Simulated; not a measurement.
# Br2Na2O4F4, PBE: a self-consistent calculation at fixed positions

Program: an electronic-structure code (development build), plane waves with its own PAW datasets. The cell is a known structure type with other elements put in, then strained and with its atoms displaced. It was generated, and needn't be a real material.

## Input

Lengths are in Å, energies in eV and positions fractional. Keys for the starting density, mixing and convergence are left out.

```yaml
crystal:
  lattice:
    - [3.508481, 3.505379, 0.039659]
    - [3.37298, -3.376302, -0.118377]
    - [0.083508, -0.159705, -6.974741]
  atoms:
    - { symbol: Br, position: [0.490523, 0.449342, 0.743368] }
    - { symbol: Br, position: [0.463936, 0.511539, 0.240168] }
    - { symbol: Na, position: [0.010715, 0.98992, 0.007674] }
    - { symbol: Na, position: [0.007874, 0.017273, 0.521306] }
    - { symbol: O, position: [0.691961, 0.296801, 0.938472] }
    - { symbol: O, position: [0.299423, 0.635432, 0.420669] }
    - { symbol: O, position: [0.277437, 0.66298, 0.070882] }
    - { symbol: O, position: [0.72129, 0.29961, 0.565154] }
    - { symbol: F, position: [0.269447, 0.203941, 0.732087] }
    - { symbol: F, position: [0.780329, 0.80053, 0.263163] }
    - { symbol: F, position: [0.185247, 0.26016, 0.246418] }
    - { symbol: F, position: [0.85121, 0.788231, 0.724391] }
kpoints:
  mp_grid: { grid: [4, 4, 3], shift: [0.5, 0.5, 0.0] }
magnetization:
  spin_polarized: false
scf:
  occupations: { method: fermi_dirac }
  lower_state_search: "off"
hamiltonian:
  pseudopotentials: { kind: paw }
  xc: pbe
basis:
  ecutwfc: 420
```

## Result

- Free energy: -14029.5488 eV per cell, -1169.1291 eV per atom (its zero depends on the PAW datasets)
- Energy extrapolated to zero smearing: -14029.5488 eV per cell
- Valence electrons: 84
- k-points at the start of the run: 24
- Spin: not polarised

Electrons near each atom are the smooth valence density's integral over a sphere (radii in Å: Br 1.40, Na 1.40, O 0.95, F 0.96). The spheres may overlap, only waves up to 11 Å⁻¹ are summed, and the values aren't ionic charges.

| Atom | Electrons |
|---|---|
| Br 1 | 7.43 |
| Br 2 | 7.89 |
| Na 3 | 8.53 |
| Na 4 | 8.85 |
| O 5 | 5.57 |
| O 6 | 5.74 |
| O 7 | 5.78 |
| O 8 | 5.53 |
| F 9 | 6.85 |
| F 10 | 6.65 |
| F 11 | 6.75 |
| F 12 | 6.68 |

Long-wave Fourier components of the smooth valence density, as its integral over the cell times exp(-iG·r), in electrons:

| h k l | d, Å | Re | Im |
|---|---|---|---|
| 0 0 1 | 6.968 | -1.92 | -0.20 |
| 1 0 0 | 4.959 | 7.97 | -2.67 |
| 0 1 0 | 4.768 | 2.13 | -2.90 |
| 1 0 -1 | 4.071 | 6.81 | -1.41 |
| 0 1 1 | 4.029 | 8.62 | 4.90 |
| 1 0 1 | 4.011 | -8.46 | -1.47 |
| 0 1 -1 | 3.847 | -8.35 | -3.07 |
| 0 0 2 | 3.484 | -2.73 | -5.50 |
| 1 1 0 | 3.438 | 18.2 | 8.36 |
| 1 -1 0 | 3.436 | 27.2 | 0.45 |
| 1 -1 -1 | 3.140 | -16.2 | -1.84 |
| 1 1 1 | 3.114 | 0.66 | 2.24 |
| 1 1 -1 | 3.053 | 3.16 | -0.41 |
| 1 -1 1 | 3.026 | 11.1 | -2.00 |

This state isn't known to be the ground state.
